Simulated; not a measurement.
# Pb3Y, PBEsol: a self-consistent calculation at fixed positions

Program: an electronic-structure code (development build), plane waves with its own PAW datasets. The cell is a known structure type with other elements put in, at an estimated volume. It was generated, and needn't be a real material.

## Input

Lengths are in Å, energies in eV and positions fractional. Keys for the starting density, mixing and convergence are left out.

```yaml
crystal:
  lattice:
    - [4.865125, 0.0, 0.0]
    - [0.0, 4.865125, 0.0]
    - [0.0, 0.0, 4.865125]
  atoms:
    - { symbol: Pb, position: [0.0, 0.5, 0.5] }
    - { symbol: Pb, position: [0.5, 0.0, 0.5] }
    - { symbol: Pb, position: [0.5, 0.5, 0.0] }
    - { symbol: "Y", position: [0.0, 0.0, 0.0] }
kpoints:
  mp_grid: { grid: [4, 4, 4], shift: [0.0, 0.0, 0.0] }
magnetization:
  spin_polarized: false
scf:
  occupations: { method: fermi_dirac, width: 0.0901 }
  lower_state_search: "off"
hamiltonian:
  pseudopotentials: { kind: paw }
  xc: pbesol
basis:
  ecutwfc: 420
```

## Result

- Free energy: -39061.2232 eV per cell, -9765.3058 eV per atom (its zero depends on the PAW datasets)
- Energy extrapolated to zero smearing: -39061.1946 eV per cell
- Valence electrons: 53
- k-points at the start of the run: 10
- Spin: not polarised

Electrons near each atom are the smooth valence density's integral over a sphere (radii in Å: Pb 1.40, Y 1.40). The spheres may overlap, only waves up to 11 Å⁻¹ are summed, and the values aren't ionic charges.

| Atom | Electrons |
|---|---|
| Pb 1 | 12.05 |
| Pb 2 | 12.05 |
| Pb 3 | 12.05 |
| Y 4 | 8.77 |

Long-wave Fourier components of the smooth valence density, as its integral over the cell times exp(-iG·r), in electrons:

| h k l | d, Å | Re | Im |
|---|---|---|---|
| 0 0 1 | 4.865 | -2.88 | 0.00 |
| 0 1 0 | 4.865 | -2.88 | 0.00 |
| 1 0 0 | 4.865 | -2.88 | 0.00 |
| 0 1 1 | 3.440 | -2.60 | 0.00 |
| 0 1 -1 | 3.440 | -2.60 | 0.00 |
| 1 0 1 | 3.440 | -2.60 | 0.00 |
| 1 0 -1 | 3.440 | -2.60 | 0.00 |
| 1 1 0 | 3.440 | -2.60 | 0.00 |
| 1 -1 0 | 3.440 | -2.60 | 0.00 |
| 1 1 1 | 2.809 | 25.6 | 0.00 |
| 1 1 -1 | 2.809 | 25.6 | 0.00 |
| 1 -1 1 | 2.809 | 25.6 | 0.00 |
| 1 -1 -1 | 2.809 | 25.6 | 0.00 |
| 0 0 2 | 2.433 | 21.3 | 0.00 |

This state isn't known to be the ground state.
